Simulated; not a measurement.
# P2F2Au2Sc4Ga4, a composed functional: a self-consistent calculation at fixed positions

Program: an electronic-structure code (development build), plane waves with its own PAW datasets. The cell is a stack of two films. It was generated, and needn't be a real material.

## Input

Lengths are in Å, energies in eV and positions fractional. Keys for the starting density, mixing and convergence are left out.

```yaml
crystal:
  lattice:
    - [3.688425, -8.7e-05, -0.000193]
    - [-8.8e-05, 3.751478, -0.000626]
    - [-0.000964, -0.003073, 18.405587]
  atoms:
    - { symbol: P, position: [0.763475, 0.288516, 0.317057] }
    - { symbol: P, position: [0.288463, 0.780445, 0.322405] }
    - { symbol: F, position: [0.323404, 0.251955, 0.103526] }
    - { symbol: F, position: [0.767587, 0.758141, 0.164546] }
    - { symbol: Au, position: [0.273205, 0.301768, 0.21917] }
    - { symbol: Au, position: [0.83658, 0.797648, 0.054555] }
    - { symbol: Sc, position: [0.523633, 0.823348, 0.456423] }
    - { symbol: Sc, position: [0.590856, 0.293101, 0.760836] }
    - { symbol: Sc, position: [0.103552, 0.791752, 0.599031] }
    - { symbol: Sc, position: [0.172406, 0.37546, 0.930825] }
    - { symbol: Ga, position: [0.568967, 0.286739, 0.580288] }
    - { symbol: Ga, position: [0.566484, 0.775162, 0.891044] }
    - { symbol: Ga, position: [0.124187, 0.275096, 0.483788] }
    - { symbol: Ga, position: [0.092216, 0.805744, 0.790631] }
kpoints:
  mp_grid: { grid: [5, 5, 1], shift: [0.0, 0.0, 0.0] }
magnetization:
  spin_polarized: false
scf:
  occupations: { method: gaussian, width: 0.0146 }
  lower_state_search: "off"
hamiltonian:
  pseudopotentials: { kind: paw }
  xc: { exchange: slater, correlation: none }
basis:
  ecutwfc: 420
```

## Result

- Free energy: -50914.8852 eV per cell, -3636.7775 eV per atom (its zero depends on the PAW datasets)
- Energy extrapolated to zero smearing: -50914.8843 eV per cell
- Valence electrons: 158
- k-points at the start of the run: 13
- Spin: not polarised

Electrons near each atom are the smooth valence density's integral over a sphere (radii in Å: P 1.39, F 0.96, Au 1.40, Sc 1.40, Ga 1.40). The spheres may overlap, only waves up to 11 Å⁻¹ are summed, and the values aren't ionic charges.

| Atom | Electrons |
|---|---|
| P 1 | 4.30 |
| P 2 | 4.36 |
| F 3 | 6.56 |
| F 4 | 6.60 |
| Au 5 | 17.70 |
| Au 6 | 17.60 |
| Sc 7 | 9.82 |
| Sc 8 | 9.57 |
| Sc 9 | 9.65 |
| Sc 10 | 9.61 |
| Ga 11 | 12.44 |
| Ga 12 | 12.42 |
| Ga 13 | 12.50 |
| Ga 14 | 12.31 |

Long-wave Fourier components of the smooth valence density, as its integral over the cell times exp(-iG·r), in electrons:

| h k l | d, Å | Re | Im |
|---|---|---|---|
| 0 0 1 | 18.406 | 6.77 | 0.45 |
| 0 0 2 | 9.203 | 9.08 | -8.92 |
| 0 0 3 | 6.135 | -30.8 | 7.20 |
| 0 0 4 | 4.601 | 8.72 | -10.9 |
| 0 1 0 | 3.752 | -1.04 | 1.43 |
| 1 0 0 | 3.688 | -4.32 | -11.4 |
| 0 0 5 | 3.681 | 5.73 | -5.35 |
| 0 1 -1 | 3.676 | 10.6 | 17.0 |
| 0 1 1 | 3.676 | -12.4 | 21.4 |
| 1 0 -1 | 3.617 | 11.0 | 10.5 |
| 1 0 1 | 3.616 | -0.18 | 8.13 |
| 0 1 -2 | 3.474 | 13.0 | 8.06 |
| 0 1 2 | 3.474 | -6.21 | 6.84 |
| 1 0 -2 | 3.424 | -2.57 | 13.7 |

This state isn't known to be the ground state.
